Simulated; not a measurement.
# PtPdF6, r2SCAN with spin-orbit coupling: a self-consistent calculation at fixed positions

Program: an electronic-structure code (development build), plane waves with its own PAW datasets. The cell is a known structure type with other elements put in, at an estimated volume. It was generated, and needn't be a real material.

## Input

Lengths are in Å, energies in eV and positions fractional. Keys for the starting density, mixing and convergence are left out.

```yaml
crystal:
  lattice:
    - [5.058928, 0.0, 0.0]
    - [-2.529464, 4.381164, 0.0]
    - [0.0, -2.920773, 4.791823]
  atoms:
    - { symbol: Pt, position: [0.0, 0.0, 0.0] }
    - { symbol: Pd, position: [0.5, 0.0, 0.5], spin: 1, spin_axis: [0.11965, 0.37041, 0.92113] }
    - { symbol: F, position: [0.2743, 0.1651, 0.7361] }
    - { symbol: F, position: [0.571, 0.8453, 0.7361] }
    - { symbol: F, position: [0.8908, 0.4618, 0.7361] }
    - { symbol: F, position: [0.7257, 0.8349, 0.2639] }
    - { symbol: F, position: [0.429, 0.1547, 0.2639] }
    - { symbol: F, position: [0.1092, 0.5382, 0.2639] }
kpoints:
  mp_grid: { grid: [4, 5, 4], shift: [0.0, 0.0, 0.0] }
magnetization:
  noncollinear: true
  spin_orbit: true
scf:
  occupations: { method: fermi_dirac, width: 0.0118 }
hamiltonian:
  pseudopotentials: { kind: paw_fr }
  xc: r2scan
basis:
  ecutwfc: 500
```

## Result

- Free energy: -24341.7656 eV per cell, -3042.7207 eV per atom (its zero depends on the PAW datasets)
- Energy extrapolated to zero smearing: -24341.7656 eV per cell
- Valence electrons: 78
- k-points at the start of the run: 42
- Spin: spinor wavefunctions
- Total spin moment of the cell: about (0.2, 0.7, 1.8) μB

Electrons near each atom are the smooth valence density's integral over a sphere (radii in Å: Pt 1.40, Pd 1.40, F 0.96). The spheres may overlap, only waves up to 11 Å⁻¹ are summed, and the values aren't ionic charges. The spin moments are the program's own, under a smooth weight round each atom that overlaps its neighbours', so an atom can show some of a neighbour's spin and they needn't add up to the total.

| Atom | Electrons | Spin moment (x, y, z), μB |
|---|---|---|
| Pt 1 | 16.44 | 0.12, 0.40, 0.99 |
| Pd 2 | 17.99 | 0.06, 0.09, 0.25 |
| F 3 | 6.71 | 0.02, 0.04, 0.11 |
| F 4 | 6.71 | 0.01, 0.04, 0.11 |
| F 5 | 6.71 | 0.02, 0.04, 0.11 |
| F 6 | 6.71 | 0.02, 0.04, 0.11 |
| F 7 | 6.71 | 0.01, 0.04, 0.11 |
| F 8 | 6.71 | 0.02, 0.04, 0.11 |

Long-wave Fourier components of the smooth valence density, as its integral over the cell times exp(-iG·r), in electrons:

| h k l | d, Å | Re | Im |
|---|---|---|---|
| 0 0 1 | 4.792 | -3.67 | 0.00 |
| 0 1 -1 | 4.191 | -3.87 | 0.00 |
| 1 0 0 | 4.191 | -3.87 | 0.00 |
| 1 -1 0 | 4.191 | -3.87 | 0.00 |
| 0 1 0 | 3.741 | 26.7 | 0.00 |
| 1 0 -1 | 3.741 | 26.7 | 0.00 |
| 1 -1 1 | 3.741 | 26.7 | 0.00 |
| 1 0 1 | 2.779 | 20.1 | 0.00 |
| 1 -1 -1 | 2.779 | 20.1 | 0.00 |
| 0 1 -2 | 2.779 | 20.1 | 0.00 |
| 1 1 -1 | 2.530 | 4.61 | 0.00 |
| 1 -2 1 | 2.530 | 4.61 | 0.00 |
| 2 -1 0 | 2.530 | 4.61 | 0.00 |
| 0 1 1 | 2.404 | 1.71 | 0.00 |

This state isn't known to be the ground state.
